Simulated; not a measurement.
# NaScTe2, LDA: a self-consistent calculation at fixed positions

Program: an electronic-structure code (development build), plane waves with its own PAW datasets. The cell is a known structure type with other elements put in, at an estimated volume, with no exact symmetry. It was generated, and needn't be a real material.

## Input

Lengths are in Å, energies in eV and positions fractional. Keys for the starting density, mixing and convergence are left out.

```yaml
crystal:
  lattice:
    - [4.1386441, -0.00839556, -0.03177105]
    - [-2.07659286, 3.59268336, -0.02436915]
    - [-2.12827511, 1.11765551, 7.43430166]
  atoms:
    - { symbol: Na, position: [0.981514, 0.950563, 0.044627] }
    - { symbol: Sc, position: [0.558245, 0.526083, 0.484468] }
    - { symbol: Te, position: [0.219059, 0.748636, 0.738504] }
    - { symbol: Te, position: [0.760965, 0.246339, 0.252526] }
kpoints:
  mp_grid: { grid: [5, 5, 3], shift: [0.0, 0.5, 0.5] }
magnetization:
  spin_polarized: false
scf:
  occupations: { method: fermi_dirac }
  lower_state_search: "off"
hamiltonian:
  pseudopotentials: { kind: paw }
  xc: lda
basis:
  ecutwfc: 420
```

## Result

- Free energy: -17214.3302 eV per cell, -4303.5826 eV per atom (its zero depends on the PAW datasets)
- Energy extrapolated to zero smearing: -17214.3286 eV per cell
- Valence electrons: 52
- k-points at the start of the run: 38
- Spin: not polarised

Electrons near each atom are the smooth valence density's integral over a sphere (radii in Å: Na 1.40, Sc 1.40, Te 1.40). The spheres may overlap, only waves up to 11 Å⁻¹ are summed, and the values aren't ionic charges.

| Atom | Electrons |
|---|---|
| Na 1 | 8.38 |
| Sc 2 | 9.43 |
| Te 3 | 14.18 |
| Te 4 | 14.30 |

Long-wave Fourier components of the smooth valence density, as its integral over the cell times exp(-iG·r), in electrons:

| h k l | d, Å | Re | Im |
|---|---|---|---|
| 0 0 1 | 7.430 | -2.95 | -3.26 |
| 0 0 2 | 3.715 | -8.91 | -3.69 |
| 0 1 0 | 3.555 | -0.15 | 3.32 |
| 1 -1 -1 | 3.547 | -1.81 | 2.66 |
| 1 0 0 | 3.519 | 3.22 | 3.58 |
| 1 0 -1 | 3.431 | -8.32 | -1.15 |
| 1 -1 0 | 3.416 | -7.13 | -3.75 |
| 0 1 1 | 3.393 | -7.00 | -1.18 |
| 0 1 -1 | 3.048 | 30.7 | 1.84 |
| 1 -1 -2 | 3.022 | 30.9 | -0.24 |
| 1 0 1 | 2.978 | 30.8 | -1.05 |
| 1 0 -2 | 2.824 | -0.75 | 7.27 |
| 1 -1 1 | 2.794 | 3.10 | -2.04 |
| 0 1 2 | 2.765 | 1.82 | -1.63 |

This state isn't known to be the ground state.
